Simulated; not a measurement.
# In4Sr2As4, r2SCAN: a self-consistent calculation at fixed positions

Program: an electronic-structure code (development build), plane waves with its own PAW datasets. The cell is strained, with displaced atoms. It was generated, and needn't be a real material.

## Input

Lengths are in Å, energies in eV and positions fractional. Keys for the starting density, mixing and convergence are left out.

```yaml
crystal:
  lattice:
    - [1.982308, 3.510258, 0.01639]
    - [-2.208316, 3.640744, -0.086803]
    - [0.442616, -0.17437, 17.823527]
  atoms:
    - { symbol: In, position: [0.309794, 0.319446, 0.177279] }
    - { symbol: In, position: [0.645288, 0.723694, 0.682887] }
    - { symbol: In, position: [0.390943, 0.283835, 0.32442] }
    - { symbol: In, position: [0.622752, 0.641251, 0.828837] }
    - { symbol: Sr, position: [0.957439, 0.97248, 0.00261] }
    - { symbol: Sr, position: [0.931256, 0.034286, 0.510208] }
    - { symbol: As, position: [0.354546, 0.325004, 0.603971] }
    - { symbol: As, position: [0.719667, 0.689586, 0.131012] }
    - { symbol: As, position: [0.303921, 0.324334, 0.880861] }
    - { symbol: As, position: [0.751626, 0.692855, 0.398942] }
kpoints:
  mp_grid: { grid: [5, 5, 1], shift: [0.5, 0.5, 0.0] }
magnetization:
  spin_polarized: false
scf:
  occupations: { method: gaussian, width: 0.0436 }
  lower_state_search: "off"
hamiltonian:
  pseudopotentials: { kind: paw }
  xc: r2scan
basis:
  ecutwfc: 500
```

## Result

- Free energy: -49020.6558 eV per cell, -4902.0656 eV per atom (its zero depends on the PAW datasets)
- Energy extrapolated to zero smearing: -49020.6550 eV per cell
- Valence electrons: 132
- k-points at the start of the run: 13
- Spin: not polarised

Electrons near each atom are the smooth valence density's integral over a sphere (radii in Å: In 1.40, Sr 1.40, As 1.40). The spheres may overlap, only waves up to 11 Å⁻¹ are summed, and the values aren't ionic charges.

| Atom | Electrons |
|---|---|
| In 1 | 11.74 |
| In 2 | 11.45 |
| In 3 | 11.50 |
| In 4 | 11.65 |
| Sr 5 | 8.03 |
| Sr 6 | 8.21 |
| As 7 | 14.26 |
| As 8 | 14.41 |
| As 9 | 14.30 |
| As 10 | 14.22 |

Long-wave Fourier components of the smooth valence density, as the integral over the cell of the density times exp(-iG·r), in electrons:

| h k l | d, Å | Re | Im |
|---|---|---|---|
| 0 0 1 | 17.805 | -2.09 | -0.10 |
| 0 0 2 | 8.903 | -3.52 | -0.33 |
| 0 0 3 | 5.935 | -9.64 | 2.71 |
| 0 0 4 | 4.451 | -42.7 | 3.16 |
| 0 1 0 | 3.709 | -20.3 | -0.35 |
| 0 1 -1 | 3.670 | -0.81 | 3.59 |
| 0 1 1 | 3.594 | -3.48 | -0.63 |
| 1 1 0 | 3.570 | -38.8 | 11.0 |
| 0 0 5 | 3.561 | 5.22 | 3.62 |
| 1 0 0 | 3.514 | -23.5 | 5.95 |
| 1 1 -1 | 3.512 | -6.42 | -12.1 |
| 0 1 -2 | 3.489 | 13.4 | 1.84 |
| 1 1 1 | 3.489 | 8.18 | 3.80 |
| 1 0 1 | 3.469 | 5.96 | -10.4 |

This state isn't known to be the ground state.
